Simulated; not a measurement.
# BaBr2, PBE: a self-consistent calculation at fixed positions

Program: an electronic-structure code (development build), plane waves with its own PAW datasets. The cell is a known structure type with other elements put in, at an estimated volume. It was generated, and needn't be a real material.

## Input

Lengths are in Å, energies in eV and positions fractional. Keys for the starting density, mixing and convergence are left out.

```yaml
crystal:
  lattice:
    - [0.0, 3.757392, 3.757392]
    - [3.757392, 0.0, 3.757392]
    - [3.757392, 3.757392, 0.0]
  atoms:
    - { symbol: Ba, position: [0.0, 0.0, 0.0] }
    - { symbol: Br, position: [0.25, 0.25, 0.25] }
    - { symbol: Br, position: [0.75, 0.75, 0.75] }
kpoints:
  mp_grid: { grid: [4, 4, 4], shift: [0.0, 0.0, 0.0] }
magnetization:
  spin_polarized: false
scf:
  occupations: { method: fermi_dirac }
  lower_state_search: "off"
hamiltonian:
  pseudopotentials: { kind: paw }
  xc: pbe
basis:
  ecutwfc: 420
```

## Result

- Free energy: -11522.6035 eV per cell, -3840.8678 eV per atom (its zero depends on the PAW datasets)
- Energy extrapolated to zero smearing: -11522.6035 eV per cell
- Valence electrons: 24
- k-points at the start of the run: 8
- Spin: not polarised

Electrons near each atom are the smooth valence density's integral over a sphere (radii in Å: Ba 1.40, Br 1.40). The spheres may overlap, only waves up to 11 Å⁻¹ are summed, and the values aren't ionic charges.

| Atom | Electrons |
|---|---|
| Ba 1 | 7.34 |
| Br 2 | 6.15 |
| Br 3 | 6.15 |

Long-wave Fourier components of the smooth valence density, as the integral over the cell of the density times exp(-iG·r), in electrons:

| h k l | d, Å | Re | Im |
|---|---|---|---|
| 0 0 1 | 4.339 | 5.63 | 0.00 |
| 0 1 0 | 4.339 | 5.63 | 0.00 |
| 1 0 0 | 4.339 | 5.63 | 0.00 |
| 1 1 1 | 4.339 | 5.63 | 0.00 |
| 0 1 1 | 3.757 | -3.35 | 0.00 |
| 1 0 1 | 3.757 | -3.35 | 0.00 |
| 1 1 0 | 3.757 | -3.35 | 0.00 |
| 0 1 -1 | 2.657 | 7.12 | 0.00 |
| 1 0 -1 | 2.657 | 7.12 | 0.00 |
| 1 1 2 | 2.657 | 7.12 | 0.00 |
| 1 -1 0 | 2.657 | 7.12 | 0.00 |
| 1 2 1 | 2.657 | 7.12 | 0.00 |
| 2 1 1 | 2.657 | 7.12 | 0.00 |
| 0 1 2 | 2.266 | 1.67 | 0.00 |

This state isn't known to be the ground state.
